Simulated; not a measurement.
# AsF6I, PBE: a self-consistent calculation at fixed positions

Program: an electronic-structure code (development build), plane waves with its own PAW datasets. The cell is a known structure type with other elements put in, then strained and with its atoms displaced. It was generated, and needn't be a real material.

## Input

Lengths are in Å, energies in eV and positions fractional. Keys for the starting density, mixing and convergence are left out.

```yaml
crystal:
  lattice:
    - [5.694768, 0.001609, 0.010567]
    - [-2.845991, 4.965133, -0.027736]
    - [0.008165, -3.332931, 4.978404]
  atoms:
    - { symbol: As, position: [0.00097, 0.011083, 0.019518] }
    - { symbol: F, position: [0.240524, 0.888405, 0.750348] }
    - { symbol: F, position: [0.867135, 0.109836, 0.762514] }
    - { symbol: F, position: [0.668594, 0.525093, 0.772844] }
    - { symbol: F, position: [0.753831, 0.118922, 0.246628] }
    - { symbol: F, position: [0.143446, 0.883575, 0.238941] }
    - { symbol: F, position: [0.363697, 0.503399, 0.265629] }
    - { symbol: I, position: [0.501558, 0.012099, 0.501231] }
kpoints:
  mp_grid: { grid: [4, 5, 4], shift: [0.0, 0.5, 0.0] }
magnetization:
  spin_polarized: false
scf:
  occupations: { method: fermi_dirac }
  lower_state_search: "off"
hamiltonian:
  pseudopotentials: { kind: paw }
  xc: pbe
basis:
  ecutwfc: 420
```

## Result

- Free energy: -17212.8915 eV per cell, -2151.6114 eV per atom (its zero depends on the PAW datasets)
- Energy extrapolated to zero smearing: -17212.8097 eV per cell
- Valence electrons: 74
- k-points at the start of the run: 42
- Spin: not polarised

Electrons near each atom are the smooth valence density's integral over a sphere (radii in Å: As 1.40, F 0.96, I 1.40). The spheres may overlap, only waves up to 11 Å⁻¹ are summed, and the values aren't ionic charges.

| Atom | Electrons |
|---|---|
| As 1 | 13.71 |
| F 2 | 6.63 |
| F 3 | 6.63 |
| F 4 | 6.66 |
| F 5 | 6.66 |
| F 6 | 6.66 |
| F 7 | 6.64 |
| I 8 | 14.85 |

Long-wave Fourier components of the smooth valence density, as its integral over the cell times exp(-iG·r), in electrons:

| h k l | d, Å | Re | Im |
|---|---|---|---|
| 0 0 1 | 4.963 | 0.29 | -1.38 |
| 0 1 -1 | 4.723 | 0.63 | 1.01 |
| 1 0 0 | 4.688 | 0.56 | 0.52 |
| 1 -1 0 | 4.677 | -1.01 | -0.50 |
| 1 -1 1 | 4.130 | 30.4 | -0.08 |
| 1 0 -1 | 4.120 | 31.1 | 1.08 |
| 0 1 0 | 4.114 | 29.8 | -0.64 |
| 0 1 -2 | 2.991 | 13.1 | 2.82 |
| 1 0 1 | 2.971 | 13.8 | 1.14 |
| 1 -1 -1 | 2.962 | 13.4 | 0.85 |
| 1 1 -1 | 2.863 | 5.00 | 0.39 |
| 1 -2 1 | 2.861 | 4.21 | 2.51 |
| 2 -1 0 | 2.847 | 5.23 | 0.95 |
| 1 -1 2 | 2.559 | -0.61 | -0.14 |

This state isn't known to be the ground state.
